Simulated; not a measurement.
# K4F10Si, PBE: a self-consistent calculation at fixed positions

Program: an electronic-structure code (development build), plane waves with its own PAW datasets. The system is an isolated atom, molecule or cluster in a periodic box.

## Input

Lengths are in Å, energies in eV and positions fractional. Keys for the starting density, mixing and convergence are left out.

```yaml
crystal:
  lattice:
    - [14.515667, 0.0, 0.0]
    - [0.0, 15.461432, 0.0]
    - [0.0, 0.0, 14.540323]
  atoms:
    - { symbol: K, position: [0.463604138, 0.588471272, 0.312385906] }
    - { symbol: F, position: [0.407186841, 0.706224373, 0.466608595] }
    - { symbol: F, position: [0.626293086, 0.657899075, 0.395058938] }
    - { symbol: F, position: [0.681282967, 0.577157674, 0.60748428] }
    - { symbol: F, position: [0.459860473, 0.624054364, 0.682972501] }
    - { symbol: F, position: [0.493515419, 0.492088888, 0.487361713] }
    - { symbol: K, position: [0.544858088, 0.44557442, 0.687614094] }
    - { symbol: F, position: [0.51454386, 0.404762442, 0.364147787] }
    - { symbol: F, position: [0.560927469, 0.352870907, 0.505324039] }
    - { symbol: K, position: [0.687083486, 0.47815975, 0.437452141] }
    - { symbol: F, position: [0.361433654, 0.441359683, 0.396308743] }
    - { symbol: F, position: [0.399895989, 0.381780125, 0.556008231] }
    - { symbol: K, position: [0.312916514, 0.552613344, 0.556831858] }
    - { symbol: F, position: [0.428043825, 0.293775627, 0.413870109] }
    - { symbol: Si, position: [0.461707398, 0.388619966, 0.450673977] }
kpoints:
  mp_grid: { grid: [1, 1, 1], shift: [0.0, 0.0, 0.0] }
magnetization:
  spin_polarized: false
scf:
  occupations: { method: fermi_dirac }
  lower_state_search: "off"
hamiltonian:
  pseudopotentials: { kind: paw }
  xc: pbe
basis:
  ecutwfc: 420
```

## Result

- Free energy: -14875.8265 eV per cell, -991.7218 eV per atom (its zero depends on the PAW datasets)
- Energy extrapolated to zero smearing: -14875.5019 eV per cell
- Valence electrons: 110
- k-points at the start of the run: 1
- Spin: not polarised

Electrons near each atom are the smooth valence density's integral over a sphere (radii in Å: K 1.40, F 0.96, Si 1.40). The spheres may overlap, only waves up to 11 Å⁻¹ are summed, and the values aren't ionic charges.

| Atom | Electrons |
|---|---|
| K 1 | 7.77 |
| F 2 | 6.46 |
| F 3 | 6.48 |
| F 4 | 6.47 |
| F 5 | 6.47 |
| F 6 | 6.77 |
| K 7 | 7.76 |
| F 8 | 6.92 |
| F 9 | 6.77 |
| K 10 | 7.77 |
| F 11 | 6.71 |
| F 12 | 6.74 |
| K 13 | 7.77 |
| F 14 | 6.78 |
| Si 15 | 8.24 |

Long-wave Fourier components of the smooth valence density, as its integral over the cell times exp(-iG·r), in electrons:

| h k l | d, Å | Re | Im |
|---|---|---|---|
| 0 1 0 | 15.461 | -81.9 | -1.93 |
| 0 0 1 | 14.540 | -83.8 | -7.37 |
| 1 0 0 | 14.516 | -84.4 | -4.24 |
| 0 1 1 | 10.592 | 57.8 | 7.43 |
| 0 1 -1 | 10.592 | 64.7 | 2.13 |
| 1 1 0 | 10.583 | 58.2 | 5.47 |
| 1 -1 0 | 10.583 | 64.3 | -4.19 |
| 1 0 1 | 10.273 | 60.6 | 11.2 |
| 1 0 -1 | 10.273 | 64.2 | -2.73 |
| 1 1 1 | 8.556 | -37.6 | -7.82 |
| 1 1 -1 | 8.556 | -44.9 | -7.97 |
| 1 -1 1 | 8.556 | -47.4 | 0.11 |
| 1 -1 -1 | 8.556 | -45.7 | 11.9 |
| 0 2 0 | 7.731 | 25.8 | 4.29 |

This state isn't known to be the ground state.
